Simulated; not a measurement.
# P2I6N, PBE: a self-consistent calculation at fixed positions

Program: an electronic-structure code (development build), plane waves with its own PAW datasets. The cell is a crystal's, with a point defect. It was generated, and needn't be a real material.

## Input

Lengths are in Å, energies in eV and positions fractional. Keys for the starting density, mixing and convergence are left out.

```yaml
crystal:
  lattice:
    - [3.180971, -2.47994, -5.947952]
    - [-0.00616, 4.017633, -5.95848]
    - [5.208444, 6.501803, 0.000475]
  atoms:
    - { symbol: P, position: [0.209189, 0.589385, 0.592398] }
    - { symbol: P, position: [0.797044, 0.373647, 0.422567] }
    - { symbol: I, position: [0.430501, 0.828856, 0.24628] }
    - { symbol: I, position: [0.746769, 0.180055, 0.241951] }
    - { symbol: I, position: [0.058466, 0.496253, 0.253972] }
    - { symbol: I, position: [0.56301, 0.201113, 0.742722] }
    - { symbol: I, position: [0.243387, 0.819548, 0.749823] }
    - { symbol: I, position: [0.923579, 0.508879, 0.741849] }
    - { symbol: "N", position: [0.561155, 0.925546, 0.498984] }
kpoints:
  mp_grid: { grid: [3, 4, 3], shift: [0.5, 0.0, 0.5] }
magnetization:
  spin_polarized: false
scf:
  occupations: { method: fermi_dirac }
  lower_state_search: "off"
hamiltonian:
  pseudopotentials: { kind: paw }
  xc: pbe
basis:
  ecutwfc: 420
```

## Result

- Free energy: -46966.3592 eV per cell, -5218.4844 eV per atom (its zero depends on the PAW datasets)
- Energy extrapolated to zero smearing: -46966.1912 eV per cell
- Valence electrons: 117
- k-points at the start of the run: 19
- Spin: not polarised

Electrons near each atom are the smooth valence density's integral over a sphere (radii in Å: P 1.39, I 1.40, N 1.02). The spheres may overlap, only waves up to 11 Å⁻¹ are summed, and the values aren't ionic charges.

| Atom | Electrons |
|---|---|
| P 1 | 4.26 |
| P 2 | 4.08 |
| I 3 | 14.96 |
| I 4 | 14.99 |
| I 5 | 15.02 |
| I 6 | 15.07 |
| I 7 | 15.01 |
| I 8 | 14.97 |
| N 9 | 4.20 |

Long-wave Fourier components of the smooth valence density, as its integral over the cell times exp(-iG·r), in electrons:

| h k l | d, Å | Re | Im |
|---|---|---|---|
| 0 0 1 | 7.231 | -12.5 | 0.22 |
| 1 0 0 | 6.029 | -2.02 | 2.56 |
| 0 1 1 | 6.001 | -0.99 | -4.13 |
| 1 1 0 | 5.955 | -1.69 | -0.36 |
| 0 1 0 | 5.427 | -6.68 | 0.88 |
| 1 1 1 | 5.410 | -5.47 | 2.62 |
| 1 0 -1 | 5.385 | -6.85 | -1.57 |
| 1 0 1 | 4.125 | 9.21 | -1.49 |
| 0 1 2 | 4.088 | 7.43 | 1.74 |
| 1 1 -1 | 4.066 | 11.2 | -2.68 |
| 1 -1 -1 | 3.618 | -28.7 | -5.07 |
| 0 0 2 | 3.615 | -63.3 | -3.58 |
| 1 2 1 | 3.593 | -24.3 | 2.65 |
| 2 1 0 | 3.593 | -26.7 | -2.39 |

This state isn't known to be the ground state.
